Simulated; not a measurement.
# TaF3, PBE: a self-consistent calculation at fixed positions

Program: an electronic-structure code (development build), plane waves with its own PAW datasets. The cell is strained, with displaced atoms. It was generated, and needn't be a real material.

## Input

Lengths are in Å, energies in eV and positions fractional. Keys for the starting density, mixing and convergence are left out.

```yaml
crystal:
  lattice:
    - [3.96349, -0.025502, 0.022477]
    - [-0.025502, 3.960803, -0.033531]
    - [0.022477, -0.033531, 4.08793]
  atoms:
    - { symbol: Ta, position: [0.993464, 0.007118, 0.009236] }
    - { symbol: F, position: [0.482112, 0.986367, 0.998055] }
    - { symbol: F, position: [0.997081, 0.49146, 0.022042] }
    - { symbol: F, position: [0.016145, 0.010202, 0.504667] }
kpoints:
  mp_grid: { grid: [5, 5, 5], shift: [0.0, 0.0, 0.5] }
magnetization:
  spin_polarized: false
scf:
  occupations: { method: cold, width: 0.1199 }
  lower_state_search: "off"
hamiltonian:
  pseudopotentials: { kind: paw }
  xc: pbe
basis:
  ecutwfc: 420
```

## Result

- Free energy: -12358.2001 eV per cell, -3089.5500 eV per atom (its zero depends on the PAW datasets)
- Energy extrapolated to zero smearing: -12358.2010 eV per cell
- Valence electrons: 34
- k-points at the start of the run: 63
- Spin: not polarised

Electrons near each atom are the smooth valence density's integral over a sphere (radii in Å: Ta 1.40, F 0.96). The spheres may overlap, only waves up to 11 Å⁻¹ are summed, and the values aren't ionic charges.

| Atom | Electrons |
|---|---|
| Ta 1 | 11.87 |
| F 2 | 6.81 |
| F 3 | 6.82 |
| F 4 | 6.77 |

Long-wave Fourier components of the smooth valence density, as its integral over the cell times exp(-iG·r), in electrons:

| h k l | d, Å | Re | Im |
|---|---|---|---|
| 0 0 1 | 4.087 | 14.7 | -1.09 |
| 1 0 0 | 3.963 | 14.5 | -0.84 |
| 0 1 0 | 3.960 | 14.5 | -0.57 |
| 0 1 -1 | 2.868 | 1.02 | -0.36 |
| 1 0 1 | 2.861 | 0.97 | -0.71 |
| 1 0 -1 | 2.830 | 0.81 | 1.29 |
| 0 1 1 | 2.821 | 0.84 | 0.82 |
| 1 -1 0 | 2.819 | 0.85 | 0.38 |
| 1 1 0 | 2.784 | 0.84 | -2.30 |
| 1 -1 1 | 2.342 | -9.01 | 1.06 |
| 1 1 -1 | 2.305 | -8.83 | -0.94 |
| 1 -1 -1 | 2.300 | -9.06 | 0.17 |
| 1 1 1 | 2.297 | -8.85 | -0.07 |
| 0 0 2 | 2.044 | 15.8 | -1.69 |

This state isn't known to be the ground state.
